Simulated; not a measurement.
# As2Li2O6LuNi5, PBE: a self-consistent calculation at fixed positions

Program: an electronic-structure code (development build), plane waves with its own PAW datasets. The cell is a stack of two films. It was generated, and needn't be a real material.

## Input

Lengths are in Å, energies in eV and positions fractional. Keys for the starting density, mixing and convergence are left out.

```yaml
crystal:
  lattice:
    - [5.206121, -0.007058, -0.018116]
    - [-2.27463, -4.280151, 0.003909]
    - [-0.0306, 0.008252, 8.765484]
  atoms:
    - { symbol: As, position: [0.98624, 0.182608, 0.137622] }
    - { symbol: As, position: [0.889915, 0.641335, 0.264554] }
    - { symbol: Li, position: [0.462826, 0.9327, 0.027095] }
    - { symbol: Li, position: [0.433732, 0.90782, 0.371221] }
    - { symbol: O, position: [0.759879, 0.383328, 0.114853] }
    - { symbol: O, position: [0.583295, 0.374584, 0.421903] }
    - { symbol: O, position: [0.693109, 0.851894, 0.230797] }
    - { symbol: O, position: [0.123873, 0.470443, 0.263851] }
    - { symbol: O, position: [0.040296, 0.831119, 0.466975] }
    - { symbol: O, position: [0.157917, 0.94706, 0.189279] }
    - { symbol: Lu, position: [0.492752, 0.99378, 0.662117] }
    - { symbol: Ni, position: [0.479426, 0.514546, 0.852877] }
    - { symbol: Ni, position: [0.042547, 0.555607, 0.880737] }
    - { symbol: Ni, position: [0.977343, 0.036027, 0.862831] }
    - { symbol: Ni, position: [0.118476, 0.341149, 0.685708] }
    - { symbol: Ni, position: [0.871367, 0.765156, 0.659743] }
kpoints:
  mp_grid: { grid: [4, 4, 2], shift: [0.5, 0.5, 0.0] }
magnetization:
  spin_polarized: false
scf:
  occupations: { method: fermi_dirac }
  lower_state_search: "off"
hamiltonian:
  pseudopotentials: { kind: paw }
  xc: pbe
basis:
  ecutwfc: 420
```

## Result

- Free energy: -57449.7695 eV per cell, -3590.6106 eV per atom (its zero depends on the PAW datasets)
- Energy extrapolated to zero smearing: -57449.5655 eV per cell
- Valence electrons: 187
- k-points at the start of the run: 16
- Spin: not polarised

Electrons near each atom are the smooth valence density's integral over a sphere (radii in Å: As 1.40, Li 1.40, O 0.95, Lu 1.40, Ni 1.38). The spheres may overlap, only waves up to 11 Å⁻¹ are summed, and the values aren't ionic charges.

| Atom | Electrons |
|---|---|
| As 1 | 16.13 |
| As 2 | 17.04 |
| Li 3 | 2.99 |
| Li 4 | 3.38 |
| O 5 | 5.88 |
| O 6 | 5.51 |
| O 7 | 5.86 |
| O 8 | 5.98 |
| O 9 | 5.63 |
| O 10 | 6.02 |
| Lu 11 | 22.81 |
| Ni 12 | 17.66 |
| Ni 13 | 17.78 |
| Ni 14 | 18.24 |
| Ni 15 | 18.09 |
| Ni 16 | 18.06 |

Long-wave Fourier components of the smooth valence density, as its integral over the cell times exp(-iG·r), in electrons:

| h k l | d, Å | Re | Im |
|---|---|---|---|
| 0 0 1 | 8.765 | 10.4 | 37.5 |
| 1 0 0 | 4.601 | 39.8 | 6.47 |
| 0 0 2 | 4.383 | -49.5 | -8.09 |
| 1 -1 0 | 4.293 | 8.60 | 3.30 |
| 0 1 0 | 4.283 | -2.46 | 9.10 |
| 1 0 -1 | 4.085 | 5.15 | 5.61 |
| 1 0 1 | 4.062 | 30.1 | -9.41 |
| 1 -1 -1 | 3.863 | 23.9 | 9.51 |
| 0 1 -1 | 3.851 | -12.2 | -13.7 |
| 1 -1 1 | 3.849 | -8.81 | 24.3 |
| 0 1 1 | 3.845 | -13.0 | -8.00 |
| 1 0 -2 | 3.184 | -20.6 | -2.76 |
| 1 0 2 | 3.162 | -5.45 | -0.58 |
| 1 -1 -2 | 3.074 | -12.2 | -24.2 |

This state isn't known to be the ground state.
